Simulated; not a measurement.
# Si2Th2O8, r2SCAN: a self-consistent calculation at fixed positions

Program: an electronic-structure code (development build), plane waves with its own PAW datasets. The cell is a known structure type with other elements put in, then strained and with its atoms displaced. It was generated, and needn't be a real material.

## Input

Lengths are in Å, energies in eV and positions fractional. Keys for the starting density, mixing and convergence are left out.

```yaml
crystal:
  lattice:
    - [-3.590652, 3.68753, 3.243261]
    - [3.546537, -3.68696, 3.193853]
    - [3.608464, 3.704773, -3.24263]
  atoms:
    - { symbol: Si, position: [0.502885, 0.504745, 0.002976] }
    - { symbol: Si, position: [0.234622, 0.761372, 0.482175] }
    - { symbol: Th, position: [0.000737, 0.022982, 0.036894] }
    - { symbol: Th, position: [0.798482, 0.29449, 0.531027] }
    - { symbol: O, position: [0.475276, 0.305409, 0.176479] }
    - { symbol: O, position: [0.055643, 0.384135, 0.32577] }
    - { symbol: O, position: [0.156513, 0.296665, 0.819643] }
    - { symbol: O, position: [0.090218, 0.773999, 0.692263] }
    - { symbol: O, position: [0.219304, 0.90552, 0.310721] }
    - { symbol: O, position: [0.657521, 0.481069, 0.801165] }
    - { symbol: O, position: [0.631583, 0.945955, 0.709118] }
    - { symbol: O, position: [0.682988, 0.872356, 0.204646] }
kpoints:
  mp_grid: { grid: [4, 4, 4], shift: [0.5, 0.5, 0.5] }
magnetization:
  spin_polarized: false
scf:
  occupations: { method: fermi_dirac, width: 0.0145 }
  lower_state_search: "off"
hamiltonian:
  pseudopotentials: { kind: paw }
  xc: r2scan
basis:
  ecutwfc: 500
```

## Result

- Free energy: -32334.8952 eV per cell, -2694.5746 eV per atom (its zero depends on the PAW datasets)
- Energy extrapolated to zero smearing: -32334.8952 eV per cell
- Valence electrons: 80
- k-points at the start of the run: 32
- Spin: not polarised

Electrons near each atom are the smooth valence density's integral over a sphere (radii in Å: Si 1.40, Th 1.40, O 0.95). The spheres may overlap, only waves up to 11 Å⁻¹ are summed, and the values aren't ionic charges.

| Atom | Electrons |
|---|---|
| Si 1 | 5.34 |
| Si 2 | 5.56 |
| Th 3 | 8.64 |
| Th 4 | 8.58 |
| O 5 | 5.76 |
| O 6 | 5.90 |
| O 7 | 5.84 |
| O 8 | 5.81 |
| O 9 | 5.90 |
| O 10 | 5.81 |
| O 11 | 5.68 |
| O 12 | 5.80 |

Long-wave Fourier components of the smooth valence density, as its integral over the cell times exp(-iG·r), in electrons:

| h k l | d, Å | Re | Im |
|---|---|---|---|
| 0 0 1 | 5.154 | 0.13 | 0.02 |
| 1 -1 0 | 5.128 | 1.55 | 0.29 |
| 1 0 0 | 4.855 | 6.96 | 2.90 |
| 0 1 -1 | 4.854 | 4.53 | 3.67 |
| 1 0 -1 | 4.818 | 2.01 | -2.17 |
| 0 1 0 | 4.753 | 4.65 | -6.23 |
| 1 -1 1 | 3.696 | 20.9 | -0.40 |
| 1 -1 -1 | 3.577 | 18.5 | 1.46 |
| 1 1 -1 | 3.218 | -1.04 | 1.28 |
| 0 1 -2 | 2.937 | -5.21 | 3.37 |
| 2 -1 0 | 2.928 | -9.69 | 3.33 |
| 1 0 1 | 2.923 | -7.47 | 1.14 |
| 1 -2 1 | 2.913 | -5.77 | -3.14 |
| 1 0 -2 | 2.898 | -3.12 | -4.02 |

This state isn't known to be the ground state.
